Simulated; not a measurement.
# AuLu, PBE: a self-consistent calculation at fixed positions

Program: an electronic-structure code (development build), plane waves with its own PAW datasets. The cell is strained, with displaced atoms. It was generated, and needn't be a real material.

## Input

Lengths are in Å, energies in eV and positions fractional. Keys for the starting density, mixing and convergence are left out.

```yaml
crystal:
  lattice:
    - [3.539495, 0.019206, -0.019238]
    - [0.019206, 3.517845, -0.018553]
    - [-0.019238, -0.018553, 3.57652]
  atoms:
    - { symbol: Au, position: [0.895804, 0.095348, 0.965463] }
    - { symbol: Lu, position: [0.502518, 0.485936, 0.440975] }
kpoints:
  mp_grid: { grid: [5, 5, 5], shift: [0.5, 0.5, 0.5] }
magnetization:
  spin_polarized: false
scf:
  occupations: { method: fermi_dirac }
  lower_state_search: "off"
hamiltonian:
  pseudopotentials: { kind: paw }
  xc: pbe
basis:
  ecutwfc: 420
```

## Result

- Free energy: -27882.9596 eV per cell, -13941.4798 eV per atom (its zero depends on the PAW datasets)
- Energy extrapolated to zero smearing: -27882.9397 eV per cell
- Valence electrons: 44
- k-points at the start of the run: 63
- Spin: not polarised

Electrons near each atom are the smooth valence density's integral over a sphere (radii in Å: Au 1.40, Lu 1.40). The spheres may overlap, only waves up to 11 Å⁻¹ are summed, and the values aren't ionic charges.

| Atom | Electrons |
|---|---|
| Au 1 | 17.99 |
| Lu 2 | 22.97 |

Long-wave Fourier components of the smooth valence density, as its integral over the cell times exp(-iG·r), in electrons:

| h k l | d, Å | Re | Im |
|---|---|---|---|
| 0 0 1 | 3.576 | -4.41 | -3.94 |
| 1 0 0 | 3.539 | -8.16 | 8.47 |
| 0 1 0 | 3.518 | -7.64 | -9.19 |
| 1 0 -1 | 2.529 | 23.1 | -1.62 |
| 0 1 -1 | 2.521 | 21.4 | -11.4 |
| 1 1 0 | 2.509 | 24.9 | 1.65 |
| 1 0 1 | 2.502 | 20.5 | 12.7 |
| 0 1 1 | 2.495 | 22.5 | 3.12 |
| 1 -1 0 | 2.482 | 18.0 | 7.51 |
| 1 1 -1 | 2.068 | -5.21 | 2.65 |
| 1 1 1 | 2.039 | -4.70 | -3.58 |
| 1 -1 -1 | 2.039 | -7.83 | 12.0 |
| 1 -1 1 | 2.039 | -11.7 | 3.72 |
| 0 0 2 | 1.788 | 13.3 | 9.83 |

This state isn't known to be the ground state.
